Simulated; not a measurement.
# Sr2H2Au2, r2SCAN: a self-consistent calculation at fixed positions

Program: an electronic-structure code (development build), plane waves with its own PAW datasets. The cell is a known structure type with other elements put in, at an estimated volume. It was generated, and needn't be a real material.

## Input

Lengths are in Å, energies in eV and positions fractional. Keys for the starting density, mixing and convergence are left out.

```yaml
crystal:
  lattice:
    - [3.91958, 0.0, 0.0]
    - [0.0, 3.91958, 0.0]
    - [0.0, 0.0, 7.577316]
  atoms:
    - { symbol: Sr, position: [0.0, 0.5, 0.2] }
    - { symbol: Sr, position: [0.5, 0.0, 0.8] }
    - { symbol: H, position: [0.0, 0.0, 0.0] }
    - { symbol: H, position: [0.5, 0.5, 0.0] }
    - { symbol: Au, position: [0.0, 0.5, 0.7] }
    - { symbol: Au, position: [0.5, 0.0, 0.3] }
kpoints:
  mp_grid: { grid: [5, 5, 3], shift: [0.5, 0.5, 0.5] }
magnetization:
  spin_polarized: false
scf:
  occupations: { method: gaussian, width: 0.1875 }
  lower_state_search: "off"
hamiltonian:
  pseudopotentials: { kind: paw }
  xc: r2scan
basis:
  ecutwfc: 500
```

## Result

- Free energy: -33471.1421 eV per cell, -5578.5237 eV per atom (its zero depends on the PAW datasets)
- Energy extrapolated to zero smearing: -33471.1421 eV per cell
- Valence electrons: 60
- k-points at the start of the run: 12
- Spin: not polarised

Electrons near each atom are the smooth valence density's integral over a sphere (radii in Å: Sr 1.40, H 0.66, Au 1.40). The spheres may overlap, only waves up to 11 Å⁻¹ are summed, and the values aren't ionic charges.

| Atom | Electrons |
|---|---|
| Sr 1 | 8.16 |
| Sr 2 | 8.16 |
| H 3 | 0.65 |
| H 4 | 0.65 |
| Au 5 | 17.95 |
| Au 6 | 17.95 |

Long-wave Fourier components of the smooth valence density, as its integral over the cell times exp(-iG·r), in electrons:

| h k l | d, Å | Re | Im |
|---|---|---|---|
| 0 0 1 | 7.577 | -3.51 | 0.00 |
| 0 0 2 | 3.789 | -30.2 | 0.00 |
| 0 1 1 | 3.481 | 0.00 | -14.9 |
| 0 1 -1 | 3.481 | 0.00 | 14.9 |
| 1 0 1 | 3.481 | 0.00 | 14.9 |
| 1 0 -1 | 3.481 | 0.00 | -14.9 |
| 1 1 0 | 2.772 | -28.8 | 0.00 |
| 1 -1 0 | 2.772 | -28.8 | 0.00 |
| 0 1 2 | 2.724 | 0.00 | 17.5 |
| 0 1 -2 | 2.724 | 0.00 | -17.5 |
| 1 0 2 | 2.724 | 0.00 | -17.5 |
| 1 0 -2 | 2.724 | 0.00 | 17.5 |
| 1 1 1 | 2.603 | 5.38 | 0.00 |
| 1 1 -1 | 2.603 | 5.38 | 0.00 |

This state isn't known to be the ground state.
